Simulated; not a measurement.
# AgF5Cu, HSE06: a self-consistent calculation at fixed positions

Program: an electronic-structure code (development build), plane waves with its own PAW datasets. The cell is a known structure type with other elements put in, at an estimated volume. It was generated, and needn't be a real material.

## Input

Lengths are in Å, energies in eV and positions fractional. Keys for the starting density, mixing and convergence are left out.

```yaml
crystal:
  lattice:
    - [5.590086, 0.0, 0.0]
    - [0.032464, 5.027543, 0.0]
    - [-0.570722, -1.128176, 3.523229]
  atoms:
    - { symbol: Ag, position: [0.0, 0.0, 0.0] }
    - { symbol: F, position: [0.1389, 0.2717, 0.8031] }
    - { symbol: F, position: [0.8611, 0.7283, 0.1969] }
    - { symbol: F, position: [0.5, 0.5, 0.5] }
    - { symbol: F, position: [0.686, 0.1416, 0.8871] }
    - { symbol: F, position: [0.314, 0.8584, 0.1129] }
    - { symbol: Cu, position: [0.5, 0.5, 0.0] }
kpoints:
  mp_grid: { grid: [2, 3, 4], shift: [0, 0, 0] }
magnetization:
  spin_polarized: false
scf:
  occupations: { method: gaussian, width: 0.0817 }
hamiltonian:
  pseudopotentials: { kind: paw }
  xc: hse06
basis:
  ecutwfc: 420
```

## Result

The hybrid ran on the mesh above. Its free energy and density were then corrected to a 3×4×5 mesh, by adding the change that a PBE run showed between the two meshes.

- Free energy: -18252.6040 eV per cell, -2607.5149 eV per atom (its zero depends on the PAW datasets)
- Valence electrons: 73
- k-points at the start of the run: 14
- Spin: not polarised

Electrons near each atom are the smooth valence density's integral over a sphere (radii in Å: Ag 1.40, F 0.96, Cu 1.40). The spheres may overlap, only waves up to 11 Å⁻¹ are summed, and the values aren't ionic charges.

| Atom | Electrons |
|---|---|
| Ag 1 | 18.44 |
| F 2 | 6.70 |
| F 3 | 6.70 |
| F 4 | 6.73 |
| F 5 | 6.72 |
| F 6 | 6.72 |
| Cu 7 | 18.68 |

Long-wave Fourier components of the smooth valence density, as its integral over the cell times exp(-iG·r), in electrons:

| h k l | d, Å | Re | Im |
|---|---|---|---|
| 1 0 0 | 5.520 | -4.07 | 0.00 |
| 0 1 0 | 4.788 | -1.06 | 0.00 |
| 1 -1 0 | 3.695 | 32.0 | 0.00 |
| 1 1 0 | 3.544 | 30.4 | 0.00 |
| 0 0 1 | 3.523 | 35.7 | 0.00 |
| 0 1 -1 | 3.370 | -7.58 | 0.00 |
| 1 0 -1 | 3.208 | 1.49 | 0.00 |
| 1 1 -1 | 3.046 | 23.0 | 0.00 |
| 1 0 1 | 2.778 | 3.48 | 0.00 |
| 2 0 0 | 2.760 | 21.7 | 0.00 |
| 1 -1 1 | 2.733 | 5.81 | 0.00 |
| 0 1 1 | 2.497 | 20.5 | 0.00 |
| 2 -1 0 | 2.436 | 3.49 | 0.00 |
| 1 -1 -1 | 2.399 | 21.9 | 0.00 |

This state isn't known to be the ground state.
